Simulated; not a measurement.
# NdAg2In, PBE: a self-consistent calculation at fixed positions

Program: an electronic-structure code (development build), plane waves with its own PAW datasets. The cell is strained, with displaced atoms. It was generated, and needn't be a real material.

## Input

Lengths are in Å, energies in eV and positions fractional. Keys for the starting density, mixing and convergence are left out.

```yaml
crystal:
  lattice:
    - [0.044544, 3.538651, 3.414587]
    - [3.753674, 0.07177, 3.387361]
    - [3.85656, 3.61431, -0.031116]
  atoms:
    - { symbol: Nd, position: [0.513822, 0.504589, 0.49832] }
    - { symbol: Ag, position: [0.258971, 0.279649, 0.221466] }
    - { symbol: Ag, position: [0.754758, 0.757113, 0.763721] }
    - { symbol: In, position: [0.993466, 0.002646, 0.994189] }
kpoints:
  mp_grid: { grid: [5, 5, 4], shift: [0.5, 0.5, 0.5] }
magnetization:
  spin_polarized: false
scf:
  occupations: { method: fermi_dirac }
  lower_state_search: "off"
hamiltonian:
  pseudopotentials: { kind: paw }
  xc: pbe
basis:
  ecutwfc: 420
```

## Result

- Free energy: -28109.5451 eV per cell, -7027.3863 eV per atom (its zero depends on the PAW datasets)
- Energy extrapolated to zero smearing: -28109.2197 eV per cell
- Valence electrons: 65
- k-points at the start of the run: 50
- Spin: not polarised

Electrons near each atom are the smooth valence density's integral over a sphere (radii in Å: Nd 1.40, Ag 1.40, In 1.40). The spheres may overlap, only waves up to 11 Å⁻¹ are summed, and the values aren't ionic charges.

| Atom | Electrons |
|---|---|
| Nd 1 | 11.53 |
| Ag 2 | 18.09 |
| Ag 3 | 18.09 |
| In 4 | 11.44 |

Long-wave Fourier components of the smooth valence density, as its integral over the cell times exp(-iG·r), in electrons:

| h k l | d, Å | Re | Im |
|---|---|---|---|
| 0 0 1 | 4.199 | 4.51 | 0.44 |
| 1 1 1 | 4.151 | -0.93 | 1.70 |
| 1 0 0 | 4.090 | 0.17 | 1.19 |
| 0 1 0 | 4.049 | -1.55 | 0.34 |
| 0 1 1 | 3.780 | -11.6 | 2.03 |
| 1 0 1 | 3.538 | -11.5 | -0.03 |
| 1 1 0 | 3.416 | -11.2 | 3.67 |
| 1 1 2 | 2.637 | 34.3 | -1.33 |
| 1 0 -1 | 2.555 | 33.3 | -2.43 |
| 1 -1 0 | 2.533 | 33.2 | 1.65 |
| 1 2 1 | 2.514 | 32.5 | -5.30 |
| 0 1 -1 | 2.458 | 31.5 | -3.88 |
| 2 1 1 | 2.457 | 31.8 | -3.59 |
| 0 1 2 | 2.280 | -2.45 | 0.43 |

This state isn't known to be the ground state.
